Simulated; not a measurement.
# Hg2Cs4Se4, PBE: a self-consistent calculation at fixed positions

Program: an electronic-structure code (development build), plane waves with its own PAW datasets. The cell is strained, with displaced atoms. It was generated, and needn't be a real material.

## Input

Lengths are in Å, energies in eV and positions fractional. Keys for the starting density, mixing and convergence are left out.

```yaml
crystal:
  lattice:
    - [8.196495, 0.091632, -0.120794]
    - [0.115649, 10.169533, 0.012374]
    - [-0.069528, 0.005643, 4.649143]
  atoms:
    - { symbol: Hg, position: [0.492576, 0.513701, 0.010992] }
    - { symbol: Hg, position: [0.010122, 0.004797, 0.02168] }
    - { symbol: Cs, position: [0.396469, 0.838419, 0.478206] }
    - { symbol: Cs, position: [0.613635, 0.17105, 0.467237] }
    - { symbol: Cs, position: [0.895805, 0.677575, 0.490074] }
    - { symbol: Cs, position: [0.110014, 0.344705, 0.477845] }
    - { symbol: Se, position: [0.243123, 0.606498, 0.037262] }
    - { symbol: Se, position: [0.756586, 0.422685, 0.995167] }
    - { symbol: Se, position: [0.729634, 0.909479, 0.024143] }
    - { symbol: Se, position: [0.250458, 0.099651, 0.023067] }
kpoints:
  mp_grid: { grid: [3, 2, 4], shift: [0.5, 0.5, 0.0] }
magnetization:
  spin_polarized: false
scf:
  occupations: { method: fermi_dirac, width: 0.1444 }
  lower_state_search: "off"
hamiltonian:
  pseudopotentials: { kind: paw }
  xc: pbe
basis:
  ecutwfc: 420
```

## Result

- Free energy: -72194.0435 eV per cell, -7219.4043 eV per atom (its zero depends on the PAW datasets)
- Energy extrapolated to zero smearing: -72194.0430 eV per cell
- Valence electrons: 140
- k-points at the start of the run: 12
- Spin: not polarised

Electrons near each atom are the smooth valence density's integral over a sphere (radii in Å: Hg 1.40, Cs 1.40, Se 1.40). The spheres may overlap, only waves up to 11 Å⁻¹ are summed, and the values aren't ionic charges.

| Atom | Electrons |
|---|---|
| Hg 1 | 18.88 |
| Hg 2 | 18.80 |
| Cs 3 | 6.70 |
| Cs 4 | 6.70 |
| Cs 5 | 6.71 |
| Cs 6 | 6.70 |
| Se 7 | 15.25 |
| Se 8 | 15.12 |
| Se 9 | 15.01 |
| Se 10 | 15.27 |

Long-wave Fourier components of the smooth valence density, as its integral over the cell times exp(-iG·r), in electrons:

| h k l | d, Å | Re | Im |
|---|---|---|---|
| 0 1 0 | 10.168 | -0.17 | 3.06 |
| 1 0 0 | 8.192 | -0.62 | -1.94 |
| 1 1 0 | 6.451 | 21.7 | -3.34 |
| 1 -1 0 | 6.310 | 22.4 | 1.66 |
| 0 2 0 | 5.084 | 42.9 | -5.32 |
| 0 0 1 | 4.648 | 64.0 | -13.0 |
| 1 2 0 | 4.364 | -37.8 | 3.08 |
| 1 -2 0 | 4.277 | 37.3 | 2.77 |
| 0 1 1 | 4.232 | 1.25 | -0.78 |
| 0 1 -1 | 4.222 | -1.62 | 4.26 |
| 2 0 0 | 4.096 | -17.3 | -4.00 |
| 1 0 -1 | 4.095 | 2.67 | -1.14 |
| 1 0 1 | 3.992 | -4.26 | -1.85 |
| 2 1 0 | 3.829 | -12.1 | -4.69 |

This state isn't known to be the ground state.
